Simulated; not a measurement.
# F4Cu2, a composed functional: a self-consistent calculation at fixed positions

Program: an electronic-structure code (development build), plane waves with its own PAW datasets. The cell is a known structure type with other elements put in, at an estimated volume. It was generated, and needn't be a real material.

## Input

Lengths are in Å, energies in eV and positions fractional. Keys for the starting density, mixing and convergence are left out.

```yaml
crystal:
  lattice:
    - [4.737083, 0.0, 0.0]
    - [0.0, 4.737083, 0.0]
    - [0.0, 0.0, 3.141551]
  atoms:
    - { symbol: F, position: [0.30369, 0.30369, 0.0] }
    - { symbol: F, position: [0.19631, 0.80369, 0.5] }
    - { symbol: F, position: [0.69631, 0.69631, 0.0] }
    - { symbol: F, position: [0.80369, 0.19631, 0.5] }
    - { symbol: Cu, position: [0.0, 0.0, 0.0], spin: 1.0 }
    - { symbol: Cu, position: [0.5, 0.5, 0.5], spin: -1.0 }
kpoints:
  mp_grid: { grid: [4, 4, 6], shift: [0, 0, 0] }
magnetization:
  spin_polarized: true
scf:
  occupations: { method: fermi_dirac }
hamiltonian:
  pseudopotentials: { kind: paw }
  xc:
    exchange: pbe
    correlation: pbe
    exx: { coeff: 0.48, omega: 0.159 }
basis:
  ecutwfc: 420
```

## Result

- Free energy: -16479.9636 eV per cell, -2746.6606 eV per atom (its zero depends on the PAW datasets)
- Energy extrapolated to zero smearing: -16479.9636 eV per cell
- Valence electrons: 66
- k-points at the start of the run: 28
- Spin: collinear
- Total spin moment of the cell: about 0.0 μB

Electrons near each atom are the smooth valence density's integral over a sphere (radii in Å: F 0.96, Cu 1.40). The spheres may overlap, only waves up to 11 Å⁻¹ are summed, and the values aren't ionic charges. The spin moments are the program's own, from other spheres that don't overlap.

| Atom | Electrons | Spin moment, μB |
|---|---|---|
| F 1 | 6.82 | 0.01 |
| F 2 | 6.82 | -0.01 |
| F 3 | 6.82 | 0.01 |
| F 4 | 6.82 | -0.01 |
| Cu 5 | 18.42 | 0.91 |
| Cu 6 | 18.42 | -0.91 |

Long-wave Fourier components of the smooth valence density, as its integral over the cell times exp(-iG·r), in electrons:

| h k l | d, Å | Re | Im |
|---|---|---|---|
| 1 1 0 | 3.350 | 32.4 | 0.00 |
| 1 -1 0 | 3.350 | 32.4 | 0.00 |
| 0 1 1 | 2.618 | 20.2 | 0.00 |
| 0 1 -1 | 2.618 | 20.2 | 0.00 |
| 1 0 1 | 2.618 | 20.2 | 0.00 |
| 1 0 -1 | 2.618 | 20.2 | 0.00 |
| 0 2 0 | 2.369 | 10.8 | 0.00 |
| 2 0 0 | 2.369 | 10.8 | 0.00 |
| 1 1 1 | 2.291 | -16.3 | 0.00 |
| 1 1 -1 | 2.291 | -16.3 | 0.00 |
| 1 -1 1 | 2.291 | 16.3 | 0.00 |
| 1 -1 -1 | 2.291 | 16.3 | 0.00 |
| 1 2 0 | 2.119 | 10.3 | 0.00 |
| 1 -2 0 | 2.119 | -10.3 | 0.00 |

This state isn't known to be the ground state.
